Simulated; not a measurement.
# YBi2Nb2, a composed functional: a self-consistent calculation at fixed positions

Program: an electronic-structure code (development build), plane waves with its own PAW datasets. The cell is a known structure type with other elements put in, at an estimated volume. It was generated, and needn't be a real material.

## Input

Lengths are in Å, energies in eV and positions fractional. Keys for the starting density, mixing and convergence are left out.

```yaml
crystal:
  lattice:
    - [4.615886, 0.0, 0.0]
    - [-2.307943, 3.997478, 0.0]
    - [0.0, 0.0, 7.353584]
  atoms:
    - { symbol: "Y", position: [0.0, 0.0, 0.0] }
    - { symbol: Bi, position: [0.3333, 0.6667, 0.2573] }
    - { symbol: Bi, position: [0.6667, 0.3333, 0.7427] }
    - { symbol: Nb, position: [0.3333, 0.6667, 0.642] }
    - { symbol: Nb, position: [0.6667, 0.3333, 0.358] }
kpoints:
  mp_grid: { grid: [5, 5, 3], shift: [0.0, 0.0, 0.5] }
magnetization:
  spin_polarized: false
scf:
  occupations: { method: gaussian, width: 0.0968 }
  lower_state_search: "off"
hamiltonian:
  pseudopotentials: { kind: paw }
  xc: { exchange: { b88: 0.9, pbe: 0.1 }, correlation: pbe }
basis:
  ecutwfc: 420
```

## Result

- Free energy: -37864.3168 eV per cell, -7572.8634 eV per atom (its zero depends on the PAW datasets)
- Energy extrapolated to zero smearing: -37864.3046 eV per cell
- Valence electrons: 67
- k-points at the start of the run: 24
- Spin: not polarised

Electrons near each atom are the smooth valence density's integral over a sphere (radii in Å: Y 1.40, Bi 1.40, Nb 1.40). The spheres may overlap, only waves up to 11 Å⁻¹ are summed, and the values aren't ionic charges.

| Atom | Electrons |
|---|---|
| Y 1 | 8.78 |
| Bi 2 | 13.19 |
| Bi 3 | 13.19 |
| Nb 4 | 11.29 |
| Nb 5 | 11.29 |

Long-wave Fourier components of the smooth valence density, as its integral over the cell times exp(-iG·r), in electrons:

| h k l | d, Å | Re | Im |
|---|---|---|---|
| 0 0 1 | 7.354 | -6.24 | 0.00 |
| 1 0 0 | 3.998 | -12.2 | 0.00 |
| 0 1 0 | 3.998 | -12.2 | 0.00 |
| 1 -1 0 | 3.998 | -12.2 | 0.00 |
| 0 0 2 | 3.677 | -16.1 | 0.00 |
| 1 0 1 | 3.512 | 6.20 | 0.00 |
| 1 0 -1 | 3.512 | 16.7 | 0.00 |
| 0 1 1 | 3.512 | 16.7 | 0.00 |
| 0 1 -1 | 3.512 | 6.20 | 0.00 |
| 1 -1 1 | 3.512 | 16.7 | 0.00 |
| 1 -1 -1 | 3.512 | 6.21 | 0.00 |
| 1 0 2 | 2.706 | 3.93 | 0.00 |
| 1 0 -2 | 2.706 | 21.8 | 0.00 |
| 0 1 2 | 2.706 | 21.8 | 0.00 |

This state isn't known to be the ground state.
